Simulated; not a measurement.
# Pr3Bi, a composed functional: a self-consistent calculation at fixed positions

Program: an electronic-structure code (development build), plane waves with its own PAW datasets. The cell is a known structure type with other elements put in, then strained and with its atoms displaced. It was generated, and needn't be a real material.

## Input

Lengths are in Å, energies in eV and positions fractional. Keys for the starting density, mixing and convergence are left out.

```yaml
crystal:
  lattice:
    - [5.048581, 0.02884, 0.005605]
    - [0.02884, 5.131994, -0.033742]
    - [0.005605, -0.033742, 5.026674]
  atoms:
    - { symbol: Pr, position: [0.018512, 0.503053, 0.485656] }
    - { symbol: Pr, position: [0.537338, 0.026546, 0.495708] }
    - { symbol: Pr, position: [0.522324, 0.517782, 0.00671] }
    - { symbol: Bi, position: [0.984049, 0.979451, 0.003814] }
kpoints:
  mp_grid: { grid: [4, 4, 4], shift: [0.0, 0.0, 0.5] }
magnetization:
  spin_polarized: false
scf:
  occupations: { method: fermi_dirac, width: 0.0389 }
  lower_state_search: "off"
hamiltonian:
  pseudopotentials: { kind: paw }
  xc:
    exchange: { pbe: { weight: 1.0, kappa: 0.518, mu: 0.1339 } }
    correlation: pbe
basis:
  ecutwfc: 420
```

## Result

- Free energy: -32750.8836 eV per cell, -8187.7209 eV per atom (its zero depends on the PAW datasets)
- Energy extrapolated to zero smearing: -32750.7777 eV per cell
- Valence electrons: 54
- k-points at the start of the run: 32
- Spin: not polarised

Electrons near each atom are the smooth valence density's integral over a sphere (radii in Å: Pr 1.40, Bi 1.40). The spheres may overlap, only waves up to 11 Å⁻¹ are summed, and the values aren't ionic charges.

| Atom | Electrons |
|---|---|
| Pr 1 | 10.45 |
| Pr 2 | 10.45 |
| Pr 3 | 10.46 |
| Bi 4 | 12.88 |

Long-wave Fourier components of the smooth valence density, as its integral over the cell times exp(-iG·r), in electrons:

| h k l | d, Å | Re | Im |
|---|---|---|---|
| 0 1 0 | 5.131 | 2.16 | 1.19 |
| 1 0 0 | 5.048 | 2.56 | 3.60 |
| 0 0 1 | 5.026 | 2.37 | -1.78 |
| 1 1 0 | 3.619 | 2.66 | 4.07 |
| 0 1 -1 | 3.615 | 2.50 | 2.50 |
| 1 -1 0 | 3.579 | 2.55 | 0.67 |
| 0 1 1 | 3.567 | 2.60 | 3.50 |
| 1 0 1 | 3.566 | 2.45 | 0.70 |
| 1 0 -1 | 3.558 | 2.38 | 1.42 |
| 1 1 -1 | 2.948 | 22.9 | -2.68 |
| 1 -1 1 | 2.930 | 23.7 | -1.04 |
| 1 1 1 | 2.926 | 22.9 | -2.21 |
| 1 -1 -1 | 2.900 | 23.3 | -1.46 |
| 0 2 0 | 2.566 | 18.9 | -0.86 |

This state isn't known to be the ground state.
